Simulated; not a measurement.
# Sn12O24, PBE +U: a self-consistent calculation at fixed positions

Program: an electronic-structure code (development build), plane waves with its own PAW datasets. The cell is a crystal's, with a point defect. It was generated, and needn't be a real material.

## Input

Lengths are in Å, energies in eV and positions fractional. Keys for the starting density, mixing and convergence are left out.

```yaml
crystal:
  lattice:
    - [4.78559808, 4.78559808, 0.0]
    - [-4.78559808, 4.78559808, 0.0]
    - [0.0, 0.0, 9.47548421]
  atoms:
    - { symbol: Sn, position: [0.0, 0.011577755, 0.00984503] }
    - { symbol: Sn, position: [0.0, 0.0, 0.333333333] }
    - { symbol: Sn, position: [0.0, 0.011577755, 0.656821637] }
    - { symbol: Sn, position: [0.5, 0.5, 0.0] }
    - { symbol: Sn, position: [0.5, 0.5, 0.333333333] }
    - { symbol: Sn, position: [0.5, 0.5, 0.666666667] }
    - { symbol: Sn, position: [0.5, 0.0, 0.166666667] }
    - { symbol: Sn, position: [0.5, 0.0, 0.5] }
    - { symbol: Sn, position: [0.5, 0.0, 0.833333333] }
    - { symbol: Sn, position: [0.0, 0.5, 0.166666667] }
    - { symbol: Sn, position: [0.0, 0.5, 0.5] }
    - { symbol: Sn, position: [0.0, 0.481998999, 0.833333333] }
    - { symbol: O, position: [0.304, 0.0, 0.0] }
    - { symbol: O, position: [0.304, 0.0, 0.333333333] }
    - { symbol: O, position: [0.304, 0.0, 0.666666667] }
    - { symbol: O, position: [0.804, 0.5, 0.0] }
    - { symbol: O, position: [0.804, 0.5, 0.333333333] }
    - { symbol: O, position: [0.804, 0.5, 0.666666667] }
    - { symbol: O, position: [0.696, 0.0, 0.0] }
    - { symbol: O, position: [0.696, 0.0, 0.333333333] }
    - { symbol: O, position: [0.696, 0.0, 0.666666667] }
    - { symbol: O, position: [0.196, 0.5, 0.0] }
    - { symbol: O, position: [0.196, 0.5, 0.333333333] }
    - { symbol: O, position: [0.196, 0.5, 0.666666667] }
    - { symbol: O, position: [0.5, 0.696, 0.166666667] }
    - { symbol: O, position: [0.5, 0.696, 0.5] }
    - { symbol: O, position: [0.5, 0.696, 0.833333333] }
    - { symbol: O, position: [0.0, 0.196, 0.166666667] }
    - { symbol: O, position: [0.0, 0.196, 0.5] }
    - { symbol: O, position: [0.0, 0.196, 0.833333333] }
    - { symbol: O, position: [0.5, 0.304, 0.166666667] }
    - { symbol: O, position: [0.5, 0.304, 0.5] }
    - { symbol: O, position: [0.5, 0.304, 0.833333333] }
    - { symbol: O, position: [0.0, 0.804, 0.166666667] }
    - { symbol: O, position: [0.0, 0.804, 0.5] }
    - { symbol: O, position: [0.0, 0.804, 0.833333333], spin: 1.0 }
kpoints:
  mp_grid: { grid: [3, 3, 2], shift: [0.5, 0.5, 0.5] }
magnetization:
  spin_polarized: true
scf:
  occupations: { method: gaussian, width: 0.0194 }
hamiltonian:
  pseudopotentials: { kind: paw }
  xc: pbe
  hubbard:
    projectors: all-electron-ortho-atomic
    sites: [{ species: O, l: p, u_eff: 6.42 }]
basis:
  ecutwfc: 420
total_charge: 1
```

## Result

- Free energy: -85860.8542 eV per cell, -2385.0237 eV per atom (its zero depends on the PAW datasets)
- Energy extrapolated to zero smearing: -85860.8542 eV per cell
- Valence electrons: 311
- k-points at the start of the run: 4
- Spin: collinear

Electrons near each atom are the smooth valence density's integral over a sphere (radii in Å: Sn 1.40, O 0.95). The spheres may overlap, only waves up to 11 Å⁻¹ are summed, and the values aren't ionic charges. The spin moments are the program's own, from other spheres that don't overlap.

| Atom | Electrons | Spin moment, μB |
|---|---|---|
| Sn 1 | 12.64 | 0.00 |
| Sn 2 | 12.59 | 0.00 |
| Sn 3 | 12.64 | 0.00 |
| Sn 4 | 12.58 | 0.00 |
| Sn 5 | 12.58 | 0.00 |
| Sn 6 | 12.58 | 0.00 |
| Sn 7 | 12.58 | 0.00 |
| Sn 8 | 12.58 | 0.00 |
| Sn 9 | 12.59 | 0.00 |
| Sn 10 | 12.58 | 0.00 |
| Sn 11 | 12.58 | 0.00 |
| Sn 12 | 12.65 | 0.00 |
| O 13 | 5.84 | 0.01 |
| O 14 | 5.85 | 0.00 |
| O 15 | 5.84 | 0.01 |
| O 16 | 5.84 | 0.00 |
| O 17 | 5.85 | 0.00 |
| O 18 | 5.84 | 0.00 |
| O 19 | 5.84 | 0.01 |
| O 20 | 5.85 | 0.00 |
| O 21 | 5.84 | 0.01 |
| O 22 | 5.84 | 0.00 |
| O 23 | 5.85 | 0.00 |
| O 24 | 5.84 | 0.00 |
| O 25 | 5.85 | 0.00 |
| O 26 | 5.85 | 0.00 |
| O 27 | 5.85 | 0.00 |
| O 28 | 5.90 | 0.00 |
| O 29 | 5.90 | 0.00 |
| O 30 | 5.88 | 0.00 |
| O 31 | 5.85 | 0.00 |
| O 32 | 5.85 | 0.00 |
| O 33 | 5.85 | 0.00 |
| O 34 | 5.85 | 0.00 |
| O 35 | 5.85 | 0.00 |
| O 36 | 5.51 | 0.86 |

Long-wave Fourier components of the smooth valence density, as its integral over the cell times exp(-iG·r), in electrons:

| h k l | d, Å | Re | Im |
|---|---|---|---|
| 0 0 1 | 9.476 | -0.81 | -1.40 |
| 0 1 0 | 6.768 | -0.12 | -3.25 |
| 1 0 0 | 6.768 | -0.32 | 0.00 |
| 0 1 1 | 5.507 | 1.31 | -2.24 |
| 0 1 -1 | 5.507 | -2.59 | -0.02 |
| 1 0 1 | 5.507 | -0.74 | -1.28 |
| 1 0 -1 | 5.507 | -0.74 | 1.28 |
| 1 1 0 | 4.786 | -0.08 | -2.93 |
| 1 -1 0 | 4.786 | -0.08 | 2.93 |
| 0 0 2 | 4.738 | 1.23 | -2.14 |
| 1 1 1 | 4.272 | 1.19 | -2.01 |
| 1 1 -1 | 4.272 | -2.34 | -0.02 |
| 1 -1 1 | 4.272 | -2.34 | 0.02 |
| 1 -1 -1 | 4.272 | 1.19 | 2.01 |

This state isn't known to be the ground state.
